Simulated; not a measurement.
# B3LiCa4N6, a composed functional: a self-consistent calculation at fixed positions

Program: an electronic-structure code (development build), plane waves with its own PAW datasets. The cell matches entry 8103446 of the Crystallography Open Database, at 1.042 times its volume per atom.

## Input

Lengths are in Å, energies in eV and positions fractional. Keys for the starting density, mixing and convergence are left out.

```yaml
crystal:
  lattice:
    - [-3.60666, 3.60666, 3.60666]
    - [3.60666, -3.60666, 3.60666]
    - [3.60666, 3.60666, -3.60666]
  atoms:
    - { symbol: B, position: [0.0, 0.5, 0.5] }
    - { symbol: B, position: [0.5, 0.0, 0.5] }
    - { symbol: B, position: [0.5, 0.5, 0.0] }
    - { symbol: Li, position: [0.0, 0.0, 0.0] }
    - { symbol: Ca, position: [0.5, 0.5, 0.5] }
    - { symbol: Ca, position: [0.5, 0.0, 0.0] }
    - { symbol: Ca, position: [0.0, 0.0, 0.5] }
    - { symbol: Ca, position: [0.0, 0.5, 0.0] }
    - { symbol: "N", position: [0.0, 0.313, 0.313] }
    - { symbol: "N", position: [0.313, 0.0, 0.313] }
    - { symbol: "N", position: [0.0, 0.687, 0.687] }
    - { symbol: "N", position: [0.687, 0.0, 0.687] }
    - { symbol: "N", position: [0.313, 0.313, 0.0] }
    - { symbol: "N", position: [0.687, 0.687, 0.0] }
kpoints:
  mp_grid: { grid: [4, 4, 4], shift: [0.5, 0.5, 0.5] }
magnetization:
  spin_polarized: false
scf:
  occupations: { method: fermi_dirac }
  lower_state_search: "off"
hamiltonian:
  pseudopotentials: { kind: paw }
  xc: { exchange: { pbe: 0.33, b88: 0.67 }, correlation: pbesol }
basis:
  ecutwfc: 420
```

## Result

- Free energy: -10300.5896 eV per cell, -735.7564 eV per atom (its zero depends on the PAW datasets)
- Energy extrapolated to zero smearing: -10300.5896 eV per cell
- Valence electrons: 82
- k-points at the start of the run: 6
- Spin: not polarised

Electrons near each atom are the smooth valence density's integral over a sphere (radii in Å: B 1.15, Li 1.40, Ca 1.40, N 1.02). The spheres may overlap, only waves up to 11 Å⁻¹ are summed, and the values aren't ionic charges.

| Atom | Electrons |
|---|---|
| B 1 | 4.39 |
| B 2 | 4.39 |
| B 3 | 4.39 |
| Li 4 | 3.01 |
| Ca 5 | 8.47 |
| Ca 6 | 8.47 |
| Ca 7 | 8.47 |
| Ca 8 | 8.47 |
| N 9 | 5.08 |
| N 10 | 5.08 |
| N 11 | 5.08 |
| N 12 | 5.08 |
| N 13 | 5.08 |
| N 14 | 5.08 |

Long-wave Fourier components of the smooth valence density, as its integral over the cell times exp(-iG·r), in electrons:

| h k l | d, Å | Re | Im |
|---|---|---|---|
| 1 0 0 | 5.101 | 2.41 | 0.00 |
| 0 0 1 | 5.101 | 2.41 | 0.00 |
| 0 1 0 | 5.101 | 2.41 | 0.00 |
| 0 1 -1 | 5.101 | 2.41 | 0.00 |
| 1 0 -1 | 5.101 | 2.41 | 0.00 |
| 1 -1 0 | 5.101 | 2.41 | 0.00 |
| 1 1 -1 | 3.607 | -8.47 | 0.00 |
| 1 -1 1 | 3.607 | -8.47 | 0.00 |
| 1 -1 -1 | 3.607 | -8.47 | 0.00 |
| 1 1 0 | 2.945 | -9.76 | 0.00 |
| 0 1 1 | 2.945 | -9.76 | 0.00 |
| 0 1 -2 | 2.945 | -9.76 | 0.00 |
| 0 2 -1 | 2.945 | -9.76 | 0.00 |
| 1 0 1 | 2.945 | -9.76 | 0.00 |

This state isn't known to be the ground state.
